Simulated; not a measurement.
# SnNiCu2, PBE with spin-orbit coupling: a self-consistent calculation at fixed positions

Program: an electronic-structure code (development build), plane waves with its own PAW datasets. The cell matches entry 1525227 of the Crystallography Open Database, at 1.006 times its volume per atom.

## Input

Lengths are in Å, energies in eV and positions fractional. Keys for the starting density, mixing and convergence are left out.

```yaml
crystal:
  lattice:
    - [0.0, 2.98838, 2.98838]
    - [2.98838, 0.0, 2.98838]
    - [2.98838, 2.98838, 0.0]
  atoms:
    - { symbol: Sn, position: [0.0, 0.0, 0.0] }
    - { symbol: Ni, position: [0.5, 0.5, 0.5] }
    - { symbol: Cu, position: [0.25, 0.25, 0.25] }
    - { symbol: Cu, position: [0.75, 0.75, 0.75] }
kpoints:
  mp_grid: { grid: [5, 5, 5], shift: [0.0, 0.0, 0.0] }
magnetization:
  noncollinear: true
  spin_orbit: true
scf:
  occupations: { method: methfessel_paxton, width: 0.0223 }
hamiltonian:
  pseudopotentials: { kind: paw_fr }
  xc: pbe
basis:
  ecutwfc: 420
```

## Result

- Free energy: -25117.1713 eV per cell, -6279.2928 eV per atom (its zero depends on the PAW datasets)
- Energy extrapolated to zero smearing: -25117.1712 eV per cell
- Valence electrons: 70
- k-points at the start of the run: 10
- Spin: spinor wavefunctions, with every site's spin moment under 0.01 μB

Electrons near each atom are the smooth valence density's integral over a sphere (radii in Å: Sn 1.40, Ni 1.38, Cu 1.40). The spheres may overlap, only waves up to 11 Å⁻¹ are summed, and the values aren't ionic charges.

| Atom | Electrons |
|---|---|
| Sn 1 | 12.62 |
| Ni 2 | 17.78 |
| Cu 3 | 18.91 |
| Cu 4 | 18.91 |

Long-wave Fourier components of the smooth valence density, as its integral over the cell times exp(-iG·r), in electrons:

| h k l | d, Å | Re | Im |
|---|---|---|---|
| 0 0 1 | 3.451 | -5.41 | 0.00 |
| 0 1 0 | 3.451 | -5.41 | 0.00 |
| 1 0 0 | 3.451 | -5.41 | 0.00 |
| 1 1 1 | 3.451 | -5.41 | 0.00 |
| 0 1 1 | 2.988 | -7.34 | 0.00 |
| 1 0 1 | 2.988 | -7.34 | 0.00 |
| 1 1 0 | 2.988 | -7.34 | 0.00 |
| 1 2 1 | 2.113 | 40.2 | 0.00 |
| 2 1 1 | 2.113 | 40.2 | 0.00 |
| 0 1 -1 | 2.113 | 40.2 | 0.00 |
| 1 0 -1 | 2.113 | 40.2 | 0.00 |
| 1 1 2 | 2.113 | 40.2 | 0.00 |
| 1 -1 0 | 2.113 | 40.2 | 0.00 |
| 0 1 2 | 1.802 | -5.09 | 0.00 |

This state isn't known to be the ground state.
